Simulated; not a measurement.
# O2S6Na6P2, PBE: a self-consistent calculation at fixed positions

Program: an electronic-structure code (development build), plane waves with its own PAW datasets. The cell is strained, with displaced atoms. It was generated, and needn't be a real material.

## Input

Lengths are in Å, energies in eV and positions fractional. Keys for the starting density, mixing and convergence are left out.

```yaml
crystal:
  lattice:
    - [4.70665, 5.723684, 0.135328]
    - [4.675312, -5.697871, -0.195712]
    - [0.037665, -0.170083, -5.863314]
  atoms:
    - { symbol: O, position: [0.795328, 0.179333, 0.370501] }
    - { symbol: O, position: [0.200901, 0.765334, 0.895814] }
    - { symbol: S, position: [0.607445, 0.389446, 0.723886] }
    - { symbol: S, position: [0.409718, 0.64134, 0.180573] }
    - { symbol: Na, position: [0.320412, 0.10898, 0.757131] }
    - { symbol: Na, position: [0.697185, 0.903275, 0.21704] }
    - { symbol: Na, position: [0.943781, 0.683237, 0.752277] }
    - { symbol: Na, position: [0.083161, 0.296369, 0.227456] }
    - { symbol: S, position: [0.695613, 0.992982, 0.775779] }
    - { symbol: S, position: [0.303654, 0.042462, 0.300887] }
    - { symbol: S, position: [0.051993, 0.317618, 0.820097] }
    - { symbol: S, position: [0.955397, 0.693201, 0.257266] }
    - { symbol: P, position: [0.810069, 0.230984, 0.646741] }
    - { symbol: P, position: [0.174605, 0.800636, 0.148497] }
    - { symbol: Na, position: [0.369942, 0.620989, 0.717716] }
    - { symbol: Na, position: [0.618695, 0.362285, 0.182837] }
kpoints:
  mp_grid: { grid: [3, 3, 3], shift: [0.0, 0.5, 0.0] }
magnetization:
  spin_polarized: false
scf:
  occupations: { method: fermi_dirac }
  lower_state_search: "off"
hamiltonian:
  pseudopotentials: { kind: paw }
  xc: pbe
basis:
  ecutwfc: 420
```

## Result

- Free energy: -16987.6563 eV per cell, -1061.7285 eV per atom (its zero depends on the PAW datasets)
- Energy extrapolated to zero smearing: -16987.6563 eV per cell
- Valence electrons: 112
- k-points at the start of the run: 14
- Spin: not polarised

Electrons near each atom are the smooth valence density's integral over a sphere (radii in Å: O 0.95, S 1.32, Na 1.40, P 1.39). The spheres may overlap, only waves up to 11 Å⁻¹ are summed, and the values aren't ionic charges.

| Atom | Electrons |
|---|---|
| O 1 | 5.73 |
| O 2 | 5.90 |
| S 3 | 5.44 |
| S 4 | 5.37 |
| Na 5 | 8.30 |
| Na 6 | 8.42 |
| Na 7 | 8.45 |
| Na 8 | 8.43 |
| S 9 | 5.64 |
| S 10 | 5.44 |
| S 11 | 5.52 |
| S 12 | 5.80 |
| P 13 | 6.11 |
| P 14 | 6.83 |
| Na 15 | 8.38 |
| Na 16 | 8.32 |

Long-wave Fourier components of the smooth valence density, as the integral over the cell of the density times exp(-iG·r), in electrons:

| h k l | d, Å | Re | Im |
|---|---|---|---|
| 1 0 0 | 7.267 | 1.48 | -0.91 |
| 0 1 0 | 7.224 | -0.11 | -1.40 |
| 0 0 1 | 5.856 | 7.96 | 0.17 |
| 1 -1 0 | 5.704 | -11.1 | 0.51 |
| 1 1 0 | 4.691 | 6.86 | 4.02 |
| 0 1 1 | 4.657 | -8.02 | 3.36 |
| 1 0 -1 | 4.620 | -9.48 | -6.12 |
| 1 0 1 | 4.501 | 10.4 | -8.01 |
| 0 1 -1 | 4.448 | 3.38 | 12.1 |
| 1 -1 -1 | 4.210 | -8.93 | 0.90 |
| 1 -1 1 | 3.972 | 8.13 | -5.58 |
| 1 1 1 | 3.684 | -3.69 | 1.08 |
| 1 1 -1 | 3.638 | 3.63 | 0.95 |
| 2 0 0 | 3.634 | -9.59 | -1.54 |

This state isn't known to be the ground state.
